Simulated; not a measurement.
# In4Pd2Ca2, revPBE: a self-consistent calculation at fixed positions

Program: an electronic-structure code (development build), plane waves with its own PAW datasets. The cell is a known structure type with other elements put in, at an estimated volume. It was generated, and needn't be a real material.

## Input

Lengths are in Å, energies in eV and positions fractional. Keys for the starting density, mixing and convergence are left out.

```yaml
crystal:
  lattice:
    - [4.47418373, 0.0, 0.0]
    - [2.23709187, -5.26881997, 0.0]
    - [0.0, 0.0, -7.44821353]
  atoms:
    - { symbol: In, position: [0.36418, 0.27164, 0.94871] }
    - { symbol: In, position: [0.63582, 0.72836, 0.44871] }
    - { symbol: In, position: [0.63582, 0.72836, 0.05129] }
    - { symbol: In, position: [0.36418, 0.27164, 0.55129] }
    - { symbol: Pd, position: [0.78843, 0.42314, 0.75], spin: 1, spin_axis: [-0.47903, 0.3651, 0.79827] }
    - { symbol: Pd, position: [0.21157, 0.57686, 0.25], spin: 1, spin_axis: [-0.79101, -0.59504, 0.14221] }
    - { symbol: Ca, position: [0.07451, 0.85098, 0.75] }
    - { symbol: Ca, position: [0.92549, 0.14902, 0.25] }
kpoints:
  mp_grid: { grid: [5, 4, 3], shift: [0.5, 0.5, 0.5] }
magnetization:
  noncollinear: true
  spin_orbit: false
scf:
  occupations: { method: cold, width: 0.0124 }
hamiltonian:
  pseudopotentials: { kind: paw }
  xc: revpbe
basis:
  ecutwfc: 420
```

## Result

- Free energy: -40016.3912 eV per cell, -5002.0489 eV per atom (its zero depends on the PAW datasets)
- Energy extrapolated to zero smearing: -40016.3912 eV per cell
- Valence electrons: 108
- k-points at the start of the run: 20
- Spin: spinor wavefunctions, with every site's spin moment under 0.01 μB

Electrons near each atom are the smooth valence density's integral over a sphere (radii in Å: In 1.40, Pd 1.40, Ca 1.40). The spheres may overlap, only waves up to 11 Å⁻¹ are summed, and the values aren't ionic charges.

| Atom | Electrons |
|---|---|
| In 1 | 11.57 |
| In 2 | 11.57 |
| In 3 | 11.57 |
| In 4 | 11.57 |
| Pd 5 | 17.37 |
| Pd 6 | 17.37 |
| Ca 7 | 8.47 |
| Ca 8 | 8.47 |

Long-wave Fourier components of the smooth valence density, as its integral over the cell times exp(-iG·r), in electrons:

| h k l | d, Å | Re | Im |
|---|---|---|---|
| 0 1 0 | 5.269 | -23.9 | 0.00 |
| 0 1 1 | 4.301 | 14.1 | 0.00 |
| 0 1 -1 | 4.301 | -14.1 | 0.00 |
| 1 0 0 | 4.118 | -5.73 | 0.00 |
| 1 1 0 | 4.118 | -5.72 | 0.00 |
| 0 0 2 | 3.724 | -11.6 | 0.00 |
| 1 0 1 | 3.604 | -11.6 | 0.00 |
| 1 0 -1 | 3.604 | 11.6 | 0.00 |
| 1 1 1 | 3.604 | 11.6 | 0.00 |
| 1 1 -1 | 3.604 | -11.6 | 0.00 |
| 0 1 2 | 3.041 | 10.9 | 0.00 |
| 0 1 -2 | 3.041 | 10.9 | 0.00 |
| 1 2 0 | 2.763 | 10.7 | 0.00 |
| 1 -1 0 | 2.763 | 10.6 | 0.00 |

This state isn't known to be the ground state.
